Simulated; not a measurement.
# CeSi2Cr2C, PBE: a self-consistent calculation at fixed positions

Program: an electronic-structure code (development build), plane waves with its own PAW datasets. The cell matches entry 1522008 of the Crystallography Open Database, at 1.036 times its volume per atom.

## Input

Lengths are in Å, energies in eV and positions fractional. Keys for the starting density, mixing and convergence are left out.

```yaml
crystal:
  lattice:
    - [4.062068, 0.0, 0.0]
    - [0.0, 4.062068, 0.0]
    - [0.0, 0.0, 5.350312]
  atoms:
    - { symbol: Ce, position: [0.0, 0.0, 0.0] }
    - { symbol: Si, position: [0.5, 0.5, 0.224] }
    - { symbol: Si, position: [0.5, 0.5, 0.776] }
    - { symbol: Cr, position: [0.0, 0.5, 0.5] }
    - { symbol: Cr, position: [0.5, 0.0, 0.5] }
    - { symbol: C, position: [0.0, 0.0, 0.5] }
kpoints:
  mp_grid: { grid: [5, 5, 4], shift: [0.0, 0.0, 0.5] }
magnetization:
  spin_polarized: false
scf:
  occupations: { method: fermi_dirac }
  lower_state_search: "off"
hamiltonian:
  pseudopotentials: { kind: paw }
  xc: pbe
basis:
  ecutwfc: 420
```

## Result

- Free energy: -14856.5565 eV per cell, -2476.0928 eV per atom (its zero depends on the PAW datasets)
- Energy extrapolated to zero smearing: -14856.4458 eV per cell
- Valence electrons: 52
- k-points at the start of the run: 12
- Spin: not polarised

Electrons near each atom are the smooth valence density's integral over a sphere (radii in Å: Ce 1.40, Si 1.40, Cr 1.40, C 1.06). The spheres may overlap, only waves up to 11 Å⁻¹ are summed, and the values aren't ionic charges.

| Atom | Electrons |
|---|---|
| Ce 1 | 9.38 |
| Si 2 | 3.61 |
| Si 3 | 3.61 |
| Cr 4 | 13.89 |
| Cr 5 | 13.89 |
| C 6 | 3.84 |

Long-wave Fourier components of the smooth valence density, as its integral over the cell times exp(-iG·r), in electrons:

| h k l | d, Å | Re | Im |
|---|---|---|---|
| 0 0 1 | 5.350 | -18.2 | 0.00 |
| 0 1 0 | 4.062 | 5.83 | 0.00 |
| 1 0 0 | 4.062 | 5.83 | 0.00 |
| 0 1 1 | 3.235 | 2.21 | 0.00 |
| 0 1 -1 | 3.235 | 2.21 | 0.00 |
| 1 0 1 | 3.235 | 2.21 | 0.00 |
| 1 0 -1 | 3.235 | 2.21 | 0.00 |
| 1 1 0 | 2.872 | -9.94 | 0.00 |
| 1 -1 0 | 2.872 | -9.94 | 0.00 |
| 0 0 2 | 2.675 | 21.5 | 0.00 |
| 1 1 1 | 2.531 | 18.0 | 0.00 |
| 1 1 -1 | 2.531 | 18.0 | 0.00 |
| 1 -1 1 | 2.531 | 18.0 | 0.00 |
| 1 -1 -1 | 2.531 | 18.0 | 0.00 |

This state isn't known to be the ground state.
